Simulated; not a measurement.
# Se4Cr3, PBE: a self-consistent calculation at fixed positions

Program: an electronic-structure code (development build), plane waves with its own PAW datasets. The cell is strained, with displaced atoms. It was generated, and needn't be a real material.

## Input

Lengths are in Å, energies in eV and positions fractional. Keys for the starting density, mixing and convergence are left out.

```yaml
crystal:
  lattice:
    - [0.064765, 3.631713, -0.004354]
    - [6.381177, 0.113071, 0.078376]
    - [-3.057986, 1.769465, -5.930364]
  atoms:
    - { symbol: Se, position: [0.869001, 0.464998, 0.266061] }
    - { symbol: Se, position: [0.129423, 0.51245, 0.733132] }
    - { symbol: Cr, position: [0.251947, 0.750315, 0.522105], spin: 3, spin_axis: [-0.44299, 0.25633, -0.8591] }
    - { symbol: Cr, position: [0.770805, 0.231258, 0.4778], spin: -3, spin_axis: [-0.44299, 0.25633, -0.8591] }
    - { symbol: Se, position: [0.331783, 0.955178, 0.25735] }
    - { symbol: Se, position: [0.619611, 0.048949, 0.727255] }
    - { symbol: Cr, position: [0.517638, 0.469827, 0.01712], spin: 3, spin_axis: [-0.44299, 0.25633, -0.8591] }
kpoints:
  mp_grid: { grid: [5, 3, 3], shift: [0.0, 0.5, 0.0] }
magnetization:
  noncollinear: true
  spin_orbit: false
scf:
  occupations: { method: fermi_dirac }
hamiltonian:
  pseudopotentials: { kind: paw }
  xc: pbe
basis:
  ecutwfc: 420
```

## Result

- Free energy: -32012.4209 eV per cell, -4573.2030 eV per atom (its zero depends on the PAW datasets)
- Energy extrapolated to zero smearing: -32012.3798 eV per cell
- Valence electrons: 106
- k-points at the start of the run: 23
- Spin: spinor wavefunctions
- Total spin moment of the cell: about (-2.6, -4.6, -5.0) μB

Electrons near each atom are the smooth valence density's integral over a sphere (radii in Å: Se 1.40, Cr 1.40). The spheres may overlap, only waves up to 11 Å⁻¹ are summed, and the values aren't ionic charges. The spin moments are the program's own, under a smooth weight round each atom that overlaps its neighbours', so an atom can show some of a neighbour's spin and they needn't add up to the total.

| Atom | Electrons | Spin moment (x, y, z), μB |
|---|---|---|
| Se 1 | 15.28 | -0.01, -0.01, -0.02 |
| Se 2 | 15.14 | 0.01, -0.02, 0.01 |
| Cr 3 | 13.31 | -0.41, -2.61, -0.80 |
| Cr 4 | 13.48 | -0.51, -2.34, -0.99 |
| Se 5 | 15.11 | 0.01, 0.02, 0.02 |
| Se 6 | 15.19 | 0.01, 0.02, 0.01 |
| Cr 7 | 13.24 | -1.32, 0.72, -2.55 |

Long-wave Fourier components of the smooth valence density, as its integral over the cell times exp(-iG·r), in electrons:

| h k l | d, Å | Re | Im |
|---|---|---|---|
| 0 0 1 | 5.890 | -17.8 | -1.47 |
| 0 1 0 | 5.620 | -11.3 | -4.54 |
| 0 1 -1 | 5.598 | -13.4 | -2.29 |
| 1 0 1 | 3.472 | -9.60 | -1.20 |
| 1 0 0 | 3.466 | -7.17 | -1.09 |
| 0 1 1 | 3.351 | -10.3 | -0.94 |
| 0 1 -2 | 3.337 | -12.1 | -0.56 |
| 1 1 0 | 3.204 | 8.26 | -1.62 |
| 0 2 -1 | 3.189 | 4.91 | 6.68 |
| 1 -1 1 | 3.108 | 5.15 | -7.88 |
| 0 0 2 | 2.945 | -15.2 | -4.13 |
| 1 1 1 | 2.821 | -43.0 | -4.74 |
| 0 2 0 | 2.810 | 27.7 | 3.62 |
| 1 1 -1 | 2.809 | 29.3 | 5.12 |

This state isn't known to be the ground state.
